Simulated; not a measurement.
# LuBi2O4Br, PBE: a self-consistent calculation at fixed positions

Program: an electronic-structure code (development build), plane waves with its own PAW datasets. The cell is strained, with displaced atoms. It was generated, and needn't be a real material.

## Input

Lengths are in Å, energies in eV and positions fractional. Keys for the starting density, mixing and convergence are left out.

```yaml
crystal:
  lattice:
    - [3.843278, 0.03064, -0.047454]
    - [0.03064, 3.815428, -0.046238]
    - [-0.112681, -0.109793, 9.190752]
  atoms:
    - { symbol: Lu, position: [0.04177, 0.086202, 0.984253] }
    - { symbol: Bi, position: [0.534835, 0.474818, 0.720631] }
    - { symbol: Bi, position: [0.516903, 0.542116, 0.303678] }
    - { symbol: O, position: [0.513871, 0.066826, 0.854696] }
    - { symbol: O, position: [0.998663, 0.478114, 0.840325] }
    - { symbol: O, position: [0.471368, 0.018054, 0.131181] }
    - { symbol: O, position: [0.96849, 0.498317, 0.151558] }
    - { symbol: Br, position: [0.98372, 0.956062, 0.492776] }
kpoints:
  mp_grid: { grid: [5, 5, 2], shift: [0.5, 0.5, 0.0] }
magnetization:
  spin_polarized: false
scf:
  occupations: { method: fermi_dirac }
  lower_state_search: "off"
hamiltonian:
  pseudopotentials: { kind: paw }
  xc: pbe
basis:
  ecutwfc: 420
```

## Result

- Free energy: -44581.4849 eV per cell, -5572.6856 eV per atom (its zero depends on the PAW datasets)
- Energy extrapolated to zero smearing: -44581.4840 eV per cell
- Valence electrons: 86
- k-points at the start of the run: 26
- Spin: not polarised

Electrons near each atom are the smooth valence density's integral over a sphere (radii in Å: Lu 1.40, Bi 1.40, O 0.95, Br 1.40). The spheres may overlap, only waves up to 11 Å⁻¹ are summed, and the values aren't ionic charges.

| Atom | Electrons |
|---|---|
| Lu 1 | 23.25 |
| Bi 2 | 12.92 |
| Bi 3 | 12.59 |
| O 4 | 5.77 |
| O 5 | 5.79 |
| O 6 | 5.60 |
| O 7 | 5.61 |
| Br 8 | 6.13 |

Long-wave Fourier components of the smooth valence density, as its integral over the cell times exp(-iG·r), in electrons:

| h k l | d, Å | Re | Im |
|---|---|---|---|
| 0 0 1 | 9.187 | 24.4 | 3.00 |
| 0 0 2 | 4.593 | 0.62 | 6.85 |
| 1 0 0 | 3.842 | 3.75 | -0.93 |
| 0 1 0 | 3.814 | 1.28 | -11.3 |
| 1 0 -1 | 3.576 | 19.1 | -6.97 |
| 0 1 -1 | 3.553 | 11.4 | -14.0 |
| 1 0 1 | 3.514 | 17.4 | -4.30 |
| 0 1 1 | 3.493 | 23.9 | -12.4 |
| 0 0 3 | 3.062 | 7.87 | 0.37 |
| 1 0 -2 | 2.983 | 29.7 | -8.03 |
| 0 1 -2 | 2.969 | 30.2 | -8.53 |
| 1 0 2 | 2.912 | 30.2 | -4.98 |
| 0 1 2 | 2.901 | 33.1 | -6.47 |
| 1 1 0 | 2.728 | 10.9 | -13.6 |

This state isn't known to be the ground state.
